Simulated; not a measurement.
# Yb4Pt6Sn4, r2SCAN: a self-consistent calculation at fixed positions

Program: an electronic-structure code (development build), plane waves with its own PAW datasets. The cell is a known structure type with other elements put in, at an estimated volume. It was generated, and needn't be a real material.

## Input

Lengths are in Å, energies in eV and positions fractional. Keys for the starting density, mixing and convergence are left out.

```yaml
crystal:
  lattice:
    - [4.714928, 0.0, 0.0]
    - [-2.357464, 4.083252, 0.0]
    - [-2.357464, 1.361084, 15.457369]
  atoms:
    - { symbol: Yb, position: [0.42303, 0.57697, 0.26909] }
    - { symbol: Yb, position: [0.57697, 0.42303, 0.73091] }
    - { symbol: Yb, position: [0.5, 0.5, 0.5] }
    - { symbol: Yb, position: [0.0, 0.0, 0.0] }
    - { symbol: Pt, position: [0.06424, 0.93576, 0.19272] }
    - { symbol: Pt, position: [0.93576, 0.06424, 0.80728] }
    - { symbol: Pt, position: [0.20272, 0.79728, 0.60816] }
    - { symbol: Pt, position: [0.79728, 0.20272, 0.39184] }
    - { symbol: Pt, position: [0.35619, 0.64381, 0.06857] }
    - { symbol: Pt, position: [0.64381, 0.35619, 0.93143] }
    - { symbol: Sn, position: [0.12563, 0.87437, 0.37689] }
    - { symbol: Sn, position: [0.87437, 0.12563, 0.62311] }
    - { symbol: Sn, position: [0.29116, 0.70884, 0.87348] }
    - { symbol: Sn, position: [0.70884, 0.29116, 0.12652] }
kpoints:
  mp_grid: { grid: [5, 5, 2], shift: [0.5, 0.5, 0.0] }
magnetization:
  spin_polarized: false
scf:
  occupations: { method: fermi_dirac }
  lower_state_search: standard
hamiltonian:
  pseudopotentials: { kind: paw }
  xc: r2scan
basis:
  ecutwfc: 500
```

## Result

- Free energy: -154611.8669 eV per cell, -11043.7048 eV per atom (its zero depends on the PAW datasets)
- Energy extrapolated to zero smearing: -154611.5447 eV per cell
- Valence electrons: 260
- k-points at the start of the run: 18
- Spin: not polarised

Electrons near each atom are the smooth valence density's integral over a sphere (radii in Å: Yb 1.40, Pt 1.40, Sn 1.40). The spheres may overlap, only waves up to 11 Å⁻¹ are summed, and the values aren't ionic charges.

| Atom | Electrons |
|---|---|
| Yb 1 | 22.03 |
| Yb 2 | 22.03 |
| Yb 3 | 21.98 |
| Yb 4 | 22.18 |
| Pt 5 | 17.04 |
| Pt 6 | 17.04 |
| Pt 7 | 17.01 |
| Pt 8 | 17.01 |
| Pt 9 | 17.01 |
| Pt 10 | 17.01 |
| Sn 11 | 12.39 |
| Sn 12 | 12.39 |
| Sn 13 | 12.23 |
| Sn 14 | 12.23 |

Long-wave Fourier components of the smooth valence density, as its integral over the cell times exp(-iG·r), in electrons:

| h k l | d, Å | Re | Im |
|---|---|---|---|
| 0 0 1 | 15.457 | 11.0 | 0.00 |
| 0 0 2 | 7.729 | 5.02 | 0.00 |
| 0 0 3 | 5.152 | 8.89 | 0.00 |
| 0 1 0 | 4.067 | -8.36 | 0.00 |
| 1 0 0 | 4.067 | -8.36 | 0.00 |
| 1 -1 -1 | 4.067 | -8.36 | 0.00 |
| 0 1 1 | 4.021 | 31.8 | 0.00 |
| 1 0 -1 | 4.021 | 31.8 | 0.00 |
| 1 -1 0 | 4.021 | 31.8 | 0.00 |
| 0 0 4 | 3.864 | 6.65 | 0.00 |
| 0 1 -1 | 3.851 | -0.43 | 0.00 |
| 1 0 1 | 3.851 | -0.43 | 0.00 |
| 1 -1 -2 | 3.851 | -0.44 | 0.00 |
| 0 1 2 | 3.737 | 15.4 | 0.00 |

This state isn't known to be the ground state.
